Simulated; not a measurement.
# BH2Cl, CAM-B3LYP: a self-consistent calculation at fixed positions

Program: an electronic-structure code (development build), plane waves with its own PAW datasets. The system is an isolated atom, molecule or cluster in a periodic box.

## Input

Lengths are in Å, energies in eV and positions fractional. Keys for the starting density, mixing and convergence are left out.

```yaml
crystal:
  lattice:
    - [12.424342, 0.0, 0.0]
    - [0.0, 11.776778, 0.0]
    - [0.0, 0.0, 12.203214]
  atoms:
    - { symbol: B, position: [0.455892959, 0.518536073, 0.4982497] }
    - { symbol: H, position: [0.422112033, 0.445322484, 0.549060472] }
    - { symbol: Cl, position: [0.577887967, 0.550773789, 0.570239127] }
    - { symbol: H, position: [0.42755256, 0.554677516, 0.429760873] }
kpoints:
  mp_grid: { grid: [1, 1, 1], shift: [0, 0, 0] }
magnetization:
  spin_polarized: false
scf:
  occupations: { method: fermi_dirac, width: 0.0989 }
hamiltonian:
  pseudopotentials: { kind: paw }
  xc: cam_b3lyp
basis:
  ecutwfc: 420
```

## Result

- Free energy: -1273.5189 eV per cell, -318.3797 eV per atom (its zero depends on the PAW datasets)
- Valence electrons: 12
- k-points at the start of the run: 1
- Spin: not polarised

Electrons near each atom are the smooth valence density's integral over a sphere (radii in Å: B 1.15, H 0.66, Cl 1.28). The spheres may overlap, only waves up to 11 Å⁻¹ are summed, and the values aren't ionic charges.

| Atom | Electrons |
|---|---|
| B 1 | 3.43 |
| H 2 | 0.85 |
| Cl 3 | 6.31 |
| H 4 | 0.97 |

Long-wave Fourier components of the smooth valence density, as its integral over the cell times exp(-iG·r), in electrons:

| h k l | d, Å | Re | Im |
|---|---|---|---|
| 1 0 0 | 12.424 | -10.4 | 1.57 |
| 0 0 1 | 12.203 | -10.7 | 2.77 |
| 0 1 0 | 11.777 | -11.0 | 2.43 |
| 1 0 1 | 8.706 | 7.93 | -3.61 |
| 1 0 -1 | 8.706 | 10.6 | 1.08 |
| 1 1 0 | 8.547 | 8.60 | -3.46 |
| 1 -1 0 | 8.547 | 10.4 | 0.72 |
| 0 1 1 | 8.474 | 9.21 | -4.62 |
| 0 1 -1 | 8.474 | 10.4 | 0.39 |
| 1 1 1 | 7.001 | -5.98 | 4.54 |
| 1 1 -1 | 7.001 | -9.45 | 1.28 |
| 1 -1 1 | 7.001 | -8.59 | 1.88 |
| 1 -1 -1 | 7.001 | -10.0 | -3.34 |
| 2 0 0 | 6.212 | 6.43 | -2.26 |

This state isn't known to be the ground state.
